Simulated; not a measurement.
# Si4Hf4, r2SCAN: a self-consistent calculation at fixed positions

Program: an electronic-structure code (development build), plane waves with its own PAW datasets. The cell is strained, with displaced atoms. It was generated, and needn't be a real material.

## Input

Lengths are in Å, energies in eV and positions fractional. Keys for the starting density, mixing and convergence are left out.

```yaml
crystal:
  lattice:
    - [6.935671, -0.120933, 0.020684]
    - [-0.066216, 3.751563, 0.117539]
    - [0.015682, 0.162753, 5.280211]
  atoms:
    - { symbol: Si, position: [0.051242, 0.24488, 0.625003] }
    - { symbol: Si, position: [0.48134, 0.750276, 0.138074] }
    - { symbol: Si, position: [0.537959, 0.25055, 0.864406] }
    - { symbol: Si, position: [0.965132, 0.731388, 0.365332] }
    - { symbol: Hf, position: [0.170027, 0.253484, 0.111603] }
    - { symbol: Hf, position: [0.323217, 0.743299, 0.63151] }
    - { symbol: Hf, position: [0.682629, 0.222421, 0.378573] }
    - { symbol: Hf, position: [0.823468, 0.75416, 0.882414] }
kpoints:
  mp_grid: { grid: [3, 5, 4], shift: [0.5, 0.0, 0.0] }
magnetization:
  spin_polarized: false
scf:
  occupations: { method: fermi_dirac }
  lower_state_search: "off"
hamiltonian:
  pseudopotentials: { kind: paw }
  xc: r2scan
basis:
  ecutwfc: 500
```

## Result

- Free energy: -65494.8517 eV per cell, -8186.8565 eV per atom (its zero depends on the PAW datasets)
- Energy extrapolated to zero smearing: -65494.8194 eV per cell
- Valence electrons: 120
- k-points at the start of the run: 31
- Spin: not polarised

Electrons near each atom are the smooth valence density's integral over a sphere (radii in Å: Si 1.40, Hf 1.40). The spheres may overlap, only waves up to 11 Å⁻¹ are summed, and the values aren't ionic charges.

| Atom | Electrons |
|---|---|
| Si 1 | 3.87 |
| Si 2 | 3.82 |
| Si 3 | 3.84 |
| Si 4 | 3.86 |
| Hf 5 | 24.04 |
| Hf 6 | 24.09 |
| Hf 7 | 24.09 |
| Hf 8 | 24.07 |

Long-wave Fourier components of the smooth valence density, as its integral over the cell times exp(-iG·r), in electrons:

| h k l | d, Å | Re | Im |
|---|---|---|---|
| 1 0 0 | 6.932 | 1.61 | 0.90 |
| 0 0 1 | 5.272 | 2.14 | 1.50 |
| 1 0 1 | 4.212 | 24.3 | -2.08 |
| 1 0 -1 | 4.181 | 18.7 | 0.30 |
| 0 1 0 | 3.744 | 2.51 | 0.26 |
| 2 0 0 | 3.466 | -40.2 | -0.64 |
| 1 -1 0 | 3.344 | -1.23 | 5.80 |
| 1 1 0 | 3.247 | -0.88 | 2.94 |
| 0 1 1 | 3.147 | -46.9 | -1.75 |
| 0 1 -1 | 2.967 | 42.4 | 2.17 |
| 2 0 1 | 2.906 | -35.2 | -1.95 |
| 1 -1 -1 | 2.893 | 42.6 | -2.72 |
| 2 0 -1 | 2.886 | 36.3 | 0.11 |
| 1 1 1 | 2.839 | -40.9 | -0.82 |

This state isn't known to be the ground state.
